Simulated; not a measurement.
# Ba2Co2S4, PBE: a self-consistent calculation at fixed positions

Program: an electronic-structure code (development build), plane waves with its own PAW datasets. The cell is strained, with displaced atoms. It was generated, and needn't be a real material.

## Input

Lengths are in Å, energies in eV and positions fractional. Keys for the starting density, mixing and convergence are left out.

```yaml
crystal:
  lattice:
    - [4.830413, -0.061656, -0.136534]
    - [-0.120573, 8.854756, -0.224481]
    - [-0.100025, -0.115345, 4.529017]
  atoms:
    - { symbol: Ba, position: [0.751871, 0.197727, 0.250757] }
    - { symbol: Ba, position: [0.245569, 0.799776, 0.740821] }
    - { symbol: Co, position: [0.748694, 0.588059, 0.250623] }
    - { symbol: Co, position: [0.253416, 0.407404, 0.752161] }
    - { symbol: S, position: [0.748497, 0.85469, 0.245942] }
    - { symbol: S, position: [0.258114, 0.15217, 0.75159] }
    - { symbol: S, position: [0.245891, 0.496875, 0.24878] }
    - { symbol: S, position: [0.749652, 0.508109, 0.751185] }
kpoints:
  mp_grid: { grid: [4, 2, 4], shift: [0.5, 0.5, 0.0] }
magnetization:
  spin_polarized: false
scf:
  occupations: { method: fermi_dirac }
  lower_state_search: "off"
hamiltonian:
  pseudopotentials: { kind: paw }
  xc: pbe
basis:
  ecutwfc: 420
```

## Result

- Free energy: -25767.9644 eV per cell, -3220.9956 eV per atom (its zero depends on the PAW datasets)
- Energy extrapolated to zero smearing: -25767.8269 eV per cell
- Valence electrons: 78
- k-points at the start of the run: 16
- Spin: not polarised

Electrons near each atom are the smooth valence density's integral over a sphere (radii in Å: Ba 1.40, Co 1.39, S 1.32). The spheres may overlap, only waves up to 11 Å⁻¹ are summed, and the values aren't ionic charges.

| Atom | Electrons |
|---|---|
| Ba 1 | 7.34 |
| Ba 2 | 7.33 |
| Co 3 | 16.51 |
| Co 4 | 16.54 |
| S 5 | 5.30 |
| S 6 | 5.33 |
| S 7 | 5.29 |
| S 8 | 5.29 |

Long-wave Fourier components of the smooth valence density, as its integral over the cell times exp(-iG·r), in electrons:

| h k l | d, Å | Re | Im |
|---|---|---|---|
| 0 1 0 | 8.844 | -26.4 | -0.32 |
| 1 0 0 | 4.825 | -0.36 | 0.03 |
| 0 0 1 | 4.520 | -0.03 | -0.02 |
| 0 2 0 | 4.422 | 8.82 | 0.07 |
| 1 -1 0 | 4.287 | 12.1 | -0.32 |
| 1 1 0 | 4.186 | -11.7 | 0.34 |
| 0 1 -1 | 4.112 | -11.6 | -0.36 |
| 0 1 1 | 3.943 | 11.2 | -0.34 |
| 1 0 -1 | 3.386 | -35.1 | 0.37 |
| 1 -2 0 | 3.307 | -23.2 | 1.01 |
| 0 2 -1 | 3.246 | 22.4 | 1.15 |
| 1 0 1 | 3.217 | 33.8 | -0.30 |
| 1 2 0 | 3.215 | 22.6 | 0.98 |
| 1 1 -1 | 3.183 | 10.3 | 0.57 |

This state isn't known to be the ground state.
